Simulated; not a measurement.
# YN, PBE: a self-consistent calculation at fixed positions

Program: an electronic-structure code (development build), plane waves with its own PAW datasets. The cell is a known structure type with other elements put in, then strained and with its atoms displaced. It was generated, and needn't be a real material.

## Input

Lengths are in Å, energies in eV and positions fractional. Keys for the starting density, mixing and convergence are left out.

```yaml
crystal:
  lattice:
    - [-0.012362, 2.582543, 2.595895]
    - [2.503108, -0.005092, 2.588625]
    - [2.496109, 2.568274, 0.001907]
  atoms:
    - { symbol: "Y", position: [0.028363, 0.017363, 0.052292] }
    - { symbol: "N", position: [0.507987, 0.485903, 0.488907] }
kpoints:
  mp_grid: { grid: [6, 6, 6], shift: [0.0, 0.0, 0.0] }
magnetization:
  spin_polarized: false
scf:
  occupations: { method: fermi_dirac }
  lower_state_search: "off"
hamiltonian:
  pseudopotentials: { kind: paw }
  xc: pbe
basis:
  ecutwfc: 420
```

## Result

- Free energy: -4235.8022 eV per cell, -2117.9011 eV per atom (its zero depends on the PAW datasets)
- Energy extrapolated to zero smearing: -4235.8022 eV per cell
- Valence electrons: 16
- k-points at the start of the run: 112
- Spin: not polarised

Electrons near each atom are the smooth valence density's integral over a sphere (radii in Å: Y 1.40, N 1.02). The spheres may overlap, only waves up to 11 Å⁻¹ are summed, and the values aren't ionic charges.

| Atom | Electrons |
|---|---|
| Y 1 | 8.92 |
| N 2 | 4.75 |

Long-wave Fourier components of the smooth valence density, as its integral over the cell times exp(-iG·r), in electrons:

| h k l | d, Å | Re | Im |
|---|---|---|---|
| 1 0 0 | 2.966 | 1.63 | -0.75 |
| 0 1 0 | 2.955 | 1.69 | -0.88 |
| 1 1 1 | 2.947 | 0.77 | -3.39 |
| 0 0 1 | 2.944 | 1.43 | -1.92 |
| 1 1 0 | 2.591 | 7.29 | -1.12 |
| 1 0 1 | 2.578 | 6.86 | -2.03 |
| 0 1 1 | 2.506 | 6.66 | -1.27 |
| 2 1 1 | 1.831 | 3.29 | -1.56 |
| 0 1 -1 | 1.824 | 3.89 | 0.53 |
| 1 -1 0 | 1.804 | 3.78 | -0.39 |
| 1 0 -1 | 1.803 | 3.78 | 0.12 |
| 1 2 1 | 1.799 | 3.22 | -1.15 |
| 1 1 2 | 1.790 | 2.83 | -1.48 |
| 2 1 0 | 1.560 | 0.23 | -0.65 |

This state isn't known to be the ground state.
